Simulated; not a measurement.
# Li8K8Se7S, PBE: a self-consistent calculation at fixed positions

Program: an electronic-structure code (development build), plane waves with its own PAW datasets. The cell is a crystal's, with a point defect. It was generated, and needn't be a real material. It carries a charge of -1 e.

## Input

Lengths are in Å, energies in eV and positions fractional. Keys for the starting density, mixing and convergence are left out.

```yaml
crystal:
  lattice:
    - [8.873306, 0.031732, 0.007354]
    - [0.031732, 8.784074, 0.015234]
    - [0.005895, 0.01221, 7.215657]
  atoms:
    - { symbol: Li, position: [0.372283, 0.125657, 0.997184] }
    - { symbol: Li, position: [0.372438, 0.629204, 0.999438] }
    - { symbol: Li, position: [0.880945, 0.127317, 0.996082] }
    - { symbol: Li, position: [0.871517, 0.619527, 0.001903] }
    - { symbol: Li, position: [0.124906, 0.373441, 0.996264] }
    - { symbol: Li, position: [0.129381, 0.876231, 0.000836] }
    - { symbol: Li, position: [0.624203, 0.374595, 0.997656] }
    - { symbol: Li, position: [0.621511, 0.874584, 0.997479] }
    - { symbol: K, position: [0.128222, 0.126979, 0.644639] }
    - { symbol: K, position: [0.124759, 0.617556, 0.647761] }
    - { symbol: K, position: [0.629535, 0.119378, 0.64863] }
    - { symbol: K, position: [0.632464, 0.626083, 0.651346] }
    - { symbol: K, position: [0.370518, 0.369122, 0.35194] }
    - { symbol: K, position: [0.38025, 0.877727, 0.353313] }
    - { symbol: K, position: [0.87511, 0.374926, 0.348308] }
    - { symbol: K, position: [0.869949, 0.880415, 0.357468] }
    - { symbol: Se, position: [0.128648, 0.121948, 0.197257] }
    - { symbol: S, position: [0.129118, 0.625421, 0.198406] }
    - { symbol: Se, position: [0.625271, 0.12954, 0.192744] }
    - { symbol: Se, position: [0.624418, 0.618012, 0.194709] }
    - { symbol: Se, position: [0.376525, 0.375529, 0.804656] }
    - { symbol: Se, position: [0.377782, 0.872673, 0.803682] }
    - { symbol: Se, position: [0.878505, 0.372868, 0.78841] }
    - { symbol: Se, position: [0.867863, 0.871895, 0.794347] }
kpoints:
  mp_grid: { grid: [2, 2, 3], shift: [0.0, 0.5, 0.0] }
magnetization:
  spin_polarized: false
scf:
  occupations: { method: gaussian, width: 0.0221 }
  lower_state_search: "off"
hamiltonian:
  pseudopotentials: { kind: paw }
  xc: pbe
total_charge: -1
basis:
  ecutwfc: 420
```

## Result

- Free energy: -53146.5357 eV per cell, -2214.4390 eV per atom (its zero depends on the PAW datasets)
- Energy extrapolated to zero smearing: -53146.5357 eV per cell
- Valence electrons: 215
- k-points at the start of the run: 6
- Spin: not polarised

Electrons near each atom are the smooth valence density's integral over a sphere (radii in Å: Li 1.40, K 1.40, Se 1.40, S 1.32). The spheres may overlap, only waves up to 11 Å⁻¹ are summed, and the values aren't ionic charges.

| Atom | Electrons |
|---|---|
| Li 1 | 2.80 |
| Li 2 | 2.78 |
| Li 3 | 2.75 |
| Li 4 | 2.72 |
| Li 5 | 2.74 |
| Li 6 | 2.72 |
| Li 7 | 2.81 |
| Li 8 | 2.79 |
| K 9 | 7.88 |
| K 10 | 7.88 |
| K 11 | 7.89 |
| K 12 | 7.89 |
| K 13 | 7.88 |
| K 14 | 7.88 |
| K 15 | 7.89 |
| K 16 | 7.88 |
| Se 17 | 15.12 |
| S 18 | 5.29 |
| Se 19 | 15.11 |
| Se 20 | 15.11 |
| Se 21 | 15.11 |
| Se 22 | 15.12 |
| Se 23 | 15.11 |
| Se 24 | 15.10 |

Long-wave Fourier components of the smooth valence density, as the integral over the cell of the density times exp(-iG·r), in electrons:

| h k l | d, Å | Re | Im |
|---|---|---|---|
| 1 0 0 | 8.873 | -7.70 | 7.37 |
| 0 1 0 | 8.784 | 6.44 | -7.88 |
| 0 0 1 | 7.216 | 18.2 | 10.1 |
| 1 1 0 | 6.265 | -1.61 | -9.96 |
| 1 -1 0 | 6.220 | 9.36 | 0.81 |
| 1 0 1 | 5.603 | -0.15 | 7.45 |
| 1 0 -1 | 5.594 | -9.30 | -5.82 |
| 0 1 1 | 5.585 | -5.67 | -8.27 |
| 0 1 -1 | 5.566 | 8.99 | 4.34 |
| 1 1 1 | 4.739 | -7.52 | -5.08 |
| 1 1 -1 | 4.722 | 9.92 | -0.89 |
| 1 -1 -1 | 4.714 | 5.57 | 7.89 |
| 1 -1 1 | 4.708 | 0.54 | -9.30 |
| 2 0 0 | 4.437 | -2.35 | 8.97 |

This state isn't known to be the ground state.
